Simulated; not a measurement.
# Na2N2C6, r2SCAN: a self-consistent calculation at fixed positions

Program: an electronic-structure code (development build), plane waves with its own PAW datasets. The cell is a known structure type with other elements put in, at an estimated volume. It was generated, and needn't be a real material.

## Input

Lengths are in Å, energies in eV and positions fractional. Keys for the starting density, mixing and convergence are left out.

```yaml
crystal:
  lattice:
    - [5.108139, 0.0, 0.0]
    - [-2.55407, 4.423779, 0.0]
    - [-2.55407, 1.47459, 5.648846]
  atoms:
    - { symbol: Na, position: [0.0, 0.0, 0.0] }
    - { symbol: Na, position: [0.5, 0.5, 0.5] }
    - { symbol: "N", position: [0.25, 0.75, 0.75] }
    - { symbol: "N", position: [0.75, 0.25, 0.25] }
    - { symbol: C, position: [0.4979, 0.75, 0.75] }
    - { symbol: C, position: [0.25, 0.9979, 0.75] }
    - { symbol: C, position: [0.0021, 0.5021, 0.75] }
    - { symbol: C, position: [0.5021, 0.25, 0.25] }
    - { symbol: C, position: [0.75, 0.0021, 0.25] }
    - { symbol: C, position: [0.9979, 0.4979, 0.25] }
kpoints:
  mp_grid: { grid: [4, 4, 3], shift: [0.0, 0.0, 0.5] }
magnetization:
  spin_polarized: false
scf:
  occupations: { method: fermi_dirac }
  lower_state_search: "off"
hamiltonian:
  pseudopotentials: { kind: paw }
  xc: r2scan
total_charge: 2
basis:
  ecutwfc: 500
```

## Result

- Free energy: -5238.4896 eV per cell, -523.8490 eV per atom (its zero depends on the PAW datasets)
- Energy extrapolated to zero smearing: -5238.3137 eV per cell
- Valence electrons: 50
- k-points at the start of the run: 17
- Spin: not polarised

Electrons near each atom are the smooth valence density's integral over a sphere (radii in Å: Na 1.40, N 1.02, C 1.06). The spheres may overlap, only waves up to 11 Å⁻¹ are summed, and the values aren't ionic charges.

| Atom | Electrons |
|---|---|
| Na 1 | 8.46 |
| Na 2 | 8.46 |
| N 3 | 6.24 |
| N 4 | 6.24 |
| C 5 | 3.96 |
| C 6 | 3.96 |
| C 7 | 3.96 |
| C 8 | 3.96 |
| C 9 | 3.96 |
| C 10 | 3.96 |

Long-wave Fourier components of the smooth valence density, as its integral over the cell times exp(-iG·r), in electrons:

| h k l | d, Å | Re | Im |
|---|---|---|---|
| 0 1 1 | 3.921 | 1.87 | 0.00 |
| 1 0 -1 | 3.921 | 1.87 | 0.00 |
| 1 -1 0 | 3.921 | 1.86 | 0.00 |
| 0 1 -1 | 3.060 | 24.3 | 0.00 |
| 1 0 1 | 3.060 | 24.3 | 0.00 |
| 1 -1 -2 | 3.060 | 24.3 | 0.00 |
| 0 0 2 | 2.824 | -5.84 | 0.00 |
| 2 -1 -1 | 2.554 | 14.6 | 0.00 |
| 1 1 0 | 2.554 | 14.6 | 0.00 |
| 1 -2 -1 | 2.554 | 14.6 | 0.00 |
| 1 1 1 | 2.327 | 6.25 | 0.00 |
| 1 1 -1 | 2.327 | -6.25 | 0.00 |
| 1 -2 0 | 2.327 | 6.25 | 0.00 |
| 1 -2 -2 | 2.327 | -6.25 | 0.00 |

This state isn't known to be the ground state.
